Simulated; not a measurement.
# CsHgBr3, r2SCAN0: a self-consistent calculation at fixed positions

Program: an electronic-structure code (development build), plane waves with its own PAW datasets. The cell is a known structure type with other elements put in, at an estimated volume. It was generated, and needn't be a real material.

## Input

Lengths are in Å, energies in eV and positions fractional. Keys for the starting density, mixing and convergence are left out.

```yaml
crystal:
  lattice:
    - [5.689308, 0.0, 0.0]
    - [0.0, 5.689308, 0.0]
    - [0.0, 0.0, 5.689308]
  atoms:
    - { symbol: Cs, position: [0.0, 0.0, 0.0] }
    - { symbol: Hg, position: [0.5, 0.5, 0.5] }
    - { symbol: Br, position: [0.0, 0.5, 0.5] }
    - { symbol: Br, position: [0.5, 0.0, 0.5] }
    - { symbol: Br, position: [0.5, 0.5, 0.0] }
kpoints:
  mp_grid: { grid: [2, 2, 2], shift: [0, 0, 0] }
magnetization:
  spin_polarized: false
scf:
  occupations: { method: fermi_dirac, width: 0.0655 }
hamiltonian:
  pseudopotentials: { kind: paw }
  xc: r2scan0
basis:
  ecutwfc: 500
```

## Result

The hybrid ran on the mesh above. Its free energy and density were then corrected to a 3×3×3 mesh, by adding the change that an r2SCAN run showed between the two meshes.

- Free energy: -27893.9045 eV per cell, -5578.7809 eV per atom (its zero depends on the PAW datasets)
- Valence electrons: 50
- k-points at the start of the run: 4
- Spin: not polarised

Electrons near each atom are the smooth valence density's integral over a sphere (radii in Å: Cs 1.40, Hg 1.40, Br 1.40). The spheres may overlap, only waves up to 11 Å⁻¹ are summed, and the values aren't ionic charges.

| Atom | Electrons |
|---|---|
| Cs 1 | 6.66 |
| Hg 2 | 18.34 |
| Br 3 | 6.06 |
| Br 4 | 6.06 |
| Br 5 | 6.06 |

Long-wave Fourier components of the smooth valence density, as its integral over the cell times exp(-iG·r), in electrons:

| h k l | d, Å | Re | Im |
|---|---|---|---|
| 0 0 1 | 5.689 | -16.4 | 0.00 |
| 0 1 0 | 5.689 | -16.4 | 0.00 |
| 1 0 0 | 5.689 | -16.4 | 0.00 |
| 0 1 1 | 4.023 | 15.3 | 0.00 |
| 0 1 -1 | 4.023 | 15.3 | 0.00 |
| 1 0 1 | 4.023 | 15.3 | 0.00 |
| 1 0 -1 | 4.023 | 15.3 | 0.00 |
| 1 1 0 | 4.023 | 15.3 | 0.00 |
| 1 -1 0 | 4.023 | 15.3 | 0.00 |
| 1 1 1 | 3.285 | 0.22 | 0.00 |
| 1 1 -1 | 3.285 | 0.22 | 0.00 |
| 1 -1 1 | 3.285 | 0.22 | 0.00 |
| 1 -1 -1 | 3.285 | 0.22 | 0.00 |
| 0 0 2 | 2.845 | 22.3 | 0.00 |

This state isn't known to be the ground state.
